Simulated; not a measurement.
# Ge2HoIr2, PBE +U: a self-consistent calculation at fixed positions

Program: an electronic-structure code (development build), plane waves with its own PAW datasets. The cell is a known structure type with other elements put in, at an estimated volume. It was generated, and needn't be a real material.

## Input

Lengths are in Å, energies in eV and positions fractional. Keys for the starting density, mixing and convergence are left out.

```yaml
crystal:
  lattice:
    - [0.0, 4.074321, 0.0]
    - [4.074321, 0.0, 0.0]
    - [2.03716, 2.03716, -4.989406]
  atoms:
    - { symbol: Ge, position: [0.375, 0.375, 0.25] }
    - { symbol: Ge, position: [0.625, 0.625, 0.75] }
    - { symbol: Ho, position: [0.0, 0.0, 0.0] }
    - { symbol: Ir, position: [0.75, 0.25, 0.5] }
    - { symbol: Ir, position: [0.25, 0.75, 0.5] }
kpoints:
  mp_grid: { grid: [5, 5, 4], shift: [0.0, 0.0, 0.5] }
magnetization:
  spin_polarized: false
scf:
  occupations: { method: fermi_dirac }
hamiltonian:
  pseudopotentials: { kind: paw }
  xc: pbe
  hubbard: { projectors: atomic, sites: [{ species: Ho, l: f, u_eff: 2.11 }] }
basis:
  ecutwfc: 420
```

## Result

- Free energy: -43779.1150 eV per cell, -8755.8230 eV per atom (its zero depends on the PAW datasets)
- Energy extrapolated to zero smearing: -43779.0361 eV per cell
- Valence electrons: 83
- k-points at the start of the run: 50 (the crystal's symmetry wasn't imposed)
- Spin: not polarised

Electrons near each atom are the smooth valence density's integral over a sphere (radii in Å: Ge 1.40, Ho 1.40, Ir 1.40). The spheres may overlap, only waves up to 11 Å⁻¹ are summed, and the values aren't ionic charges.

| Atom | Electrons |
|---|---|
| Ge 1 | 13.82 |
| Ge 2 | 13.82 |
| Ho 3 | 19.04 |
| Ir 4 | 16.36 |
| Ir 5 | 16.36 |

Eigenvalues of the Hubbard occupation matrices (for one spin):

- Ho 3 4f: 0.05 0.33 0.98 0.99 1.00 1.00 1.00

Long-wave Fourier components of the smooth valence density, as the integral over the cell of the density times exp(-iG·r), in electrons:

| h k l | d, Å | Re | Im |
|---|---|---|---|
| 0 0 1 | 4.989 | -10.3 | 0.00 |
| 0 1 0 | 3.772 | 0.22 | 0.00 |
| 1 0 0 | 3.772 | 0.22 | 0.00 |
| 0 1 1 | 3.772 | 0.21 | 0.00 |
| 1 0 1 | 3.772 | 0.22 | 0.00 |
| 1 -1 0 | 2.881 | 12.9 | 0.00 |
| 1 1 1 | 2.881 | 12.9 | 0.00 |
| 0 1 -1 | 2.577 | 24.5 | 0.00 |
| 1 0 -1 | 2.577 | 24.5 | 0.00 |
| 0 1 2 | 2.577 | 24.5 | 0.00 |
| 1 0 2 | 2.577 | 24.5 | 0.00 |
| 1 1 0 | 2.495 | 27.9 | 0.00 |
| 1 -1 1 | 2.495 | 27.9 | 0.00 |
| 1 -1 -1 | 2.495 | 27.9 | 0.00 |

This state isn't known to be the ground state. Spin polarisation was switched off, and a magnetic state may lie much lower.
